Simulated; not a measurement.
# Pr2Pb2O2As2, PBE: a self-consistent calculation at fixed positions

Program: an electronic-structure code (development build), plane waves with its own PAW datasets. The cell is a known structure type with other elements put in, at an estimated volume. It was generated, and needn't be a real material.

## Input

Lengths are in Å, energies in eV and positions fractional. Keys for the starting density, mixing and convergence are left out.

```yaml
crystal:
  lattice:
    - [4.329504, 0.0, 0.0]
    - [0.0, 4.329504, 0.0]
    - [0.0, 0.0, 9.338039]
  atoms:
    - { symbol: Pr, position: [0.25, 0.25, 0.1399] }
    - { symbol: Pr, position: [0.75, 0.75, 0.8601] }
    - { symbol: Pb, position: [0.75, 0.25, 0.5] }
    - { symbol: Pb, position: [0.25, 0.75, 0.5] }
    - { symbol: O, position: [0.75, 0.25, 0.0] }
    - { symbol: O, position: [0.25, 0.75, 0.0] }
    - { symbol: As, position: [0.25, 0.25, 0.6565] }
    - { symbol: As, position: [0.75, 0.75, 0.3435] }
kpoints:
  mp_grid: { grid: [4, 4, 2], shift: [0.0, 0.0, 0.5] }
magnetization:
  spin_polarized: false
scf:
  occupations: { method: fermi_dirac }
  lower_state_search: "off"
hamiltonian:
  pseudopotentials: { kind: paw }
  xc: pbe
total_charge: -1
basis:
  ecutwfc: 420
```

## Result

- Free energy: -48517.5292 eV per cell, -6064.6912 eV per atom (its zero depends on the PAW datasets)
- Energy extrapolated to zero smearing: -48516.9951 eV per cell
- Valence electrons: 97
- k-points at the start of the run: 6
- Spin: not polarised

Electrons near each atom are the smooth valence density's integral over a sphere (radii in Å: Pr 1.40, Pb 1.40, O 0.95, As 1.40). The spheres may overlap, only waves up to 11 Å⁻¹ are summed, and the values aren't ionic charges.

| Atom | Electrons |
|---|---|
| Pr 1 | 10.39 |
| Pr 2 | 10.39 |
| Pb 3 | 12.49 |
| Pb 4 | 12.49 |
| O 5 | 5.59 |
| O 6 | 5.59 |
| As 7 | 14.41 |
| As 8 | 14.41 |

Long-wave Fourier components of the smooth valence density, as its integral over the cell times exp(-iG·r), in electrons:

| h k l | d, Å | Re | Im |
|---|---|---|---|
| 0 0 1 | 9.338 | -15.1 | 0.00 |
| 0 0 2 | 4.669 | 18.8 | 0.00 |
| 0 1 1 | 3.928 | 7.79 | 0.00 |
| 0 1 -1 | 3.928 | -7.79 | 0.00 |
| 1 0 1 | 3.928 | 7.79 | 0.00 |
| 1 0 -1 | 3.928 | -7.79 | 0.00 |
| 0 1 2 | 3.175 | -31.3 | 0.00 |
| 0 1 -2 | 3.175 | 31.3 | 0.00 |
| 1 0 2 | 3.175 | -31.3 | 0.00 |
| 1 0 -2 | 3.175 | 31.3 | 0.00 |
| 0 0 3 | 3.113 | 3.67 | 0.00 |
| 1 1 0 | 3.061 | -7.49 | 0.00 |
| 1 -1 0 | 3.061 | 7.49 | 0.00 |
| 1 1 1 | 2.909 | -1.54 | 0.00 |

This state isn't known to be the ground state.
